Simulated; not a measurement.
# In2Li4Au, PBE: a self-consistent calculation at fixed positions

Program: an electronic-structure code (development build), plane waves with its own PAW datasets. The cell is a crystal's, with a point defect. It was generated, and needn't be a real material.

## Input

Lengths are in Å, energies in eV and positions fractional. Keys for the starting density, mixing and convergence are left out.

```yaml
crystal:
  lattice:
    - [-3.356148, 0.044978, 3.315992]
    - [3.287038, 0.060557, 3.246881]
    - [0.015579, 6.361693, 0.105534]
  atoms:
    - { symbol: In, position: [0.96546, 0.018534, 0.00131] }
    - { symbol: In, position: [0.483269, 0.518645, 0.457517] }
    - { symbol: Li, position: [0.984573, 0.530716, 0.240885] }
    - { symbol: Li, position: [0.532166, 0.043778, 0.739049] }
    - { symbol: Au, position: [0.426185, 0.992166, 0.255485] }
    - { symbol: Li, position: [0.971329, 0.025801, 0.570686] }
    - { symbol: Li, position: [0.445559, 0.498745, 0.008526] }
kpoints:
  mp_grid: { grid: [4, 4, 3], shift: [0.5, 0.0, 0.0] }
magnetization:
  spin_polarized: false
scf:
  occupations: { method: fermi_dirac }
  lower_state_search: "off"
hamiltonian:
  pseudopotentials: { kind: paw }
  xc: pbe
basis:
  ecutwfc: 420
```

## Result

- Free energy: -25165.1034 eV per cell, -3595.0148 eV per atom (its zero depends on the PAW datasets)
- Energy extrapolated to zero smearing: -25165.0644 eV per cell
- Valence electrons: 57
- k-points at the start of the run: 24
- Spin: not polarised

Electrons near each atom are the smooth valence density's integral over a sphere (radii in Å: In 1.40, Li 1.40, Au 1.40). The spheres may overlap, only waves up to 11 Å⁻¹ are summed, and the values aren't ionic charges.

| Atom | Electrons |
|---|---|
| In 1 | 11.50 |
| In 2 | 11.57 |
| Li 3 | 2.77 |
| Li 4 | 2.69 |
| Au 5 | 17.92 |
| Li 6 | 2.58 |
| Li 7 | 2.64 |

Long-wave Fourier components of the smooth valence density, as its integral over the cell times exp(-iG·r), in electrons:

| h k l | d, Å | Re | Im |
|---|---|---|---|
| 0 0 1 | 6.359 | 0.05 | -19.0 |
| 1 0 0 | 4.717 | -13.9 | -5.46 |
| 0 1 0 | 4.619 | 15.2 | 0.19 |
| 1 0 1 | 3.825 | 7.46 | 13.8 |
| 0 1 1 | 3.785 | 15.0 | -8.30 |
| 1 0 -1 | 3.753 | 21.1 | -9.57 |
| 0 1 -1 | 3.690 | 10.6 | 4.76 |
| 1 -1 0 | 3.321 | 3.97 | -0.05 |
| 1 1 0 | 3.280 | 5.34 | -3.69 |
| 0 0 2 | 3.180 | 1.71 | 2.60 |
| 1 1 1 | 2.954 | -5.69 | 10.4 |
| 1 -1 -1 | 2.950 | 5.38 | -8.04 |
| 1 -1 1 | 2.937 | -4.18 | 10.1 |
| 1 1 -1 | 2.877 | 6.81 | -7.07 |

This state isn't known to be the ground state.
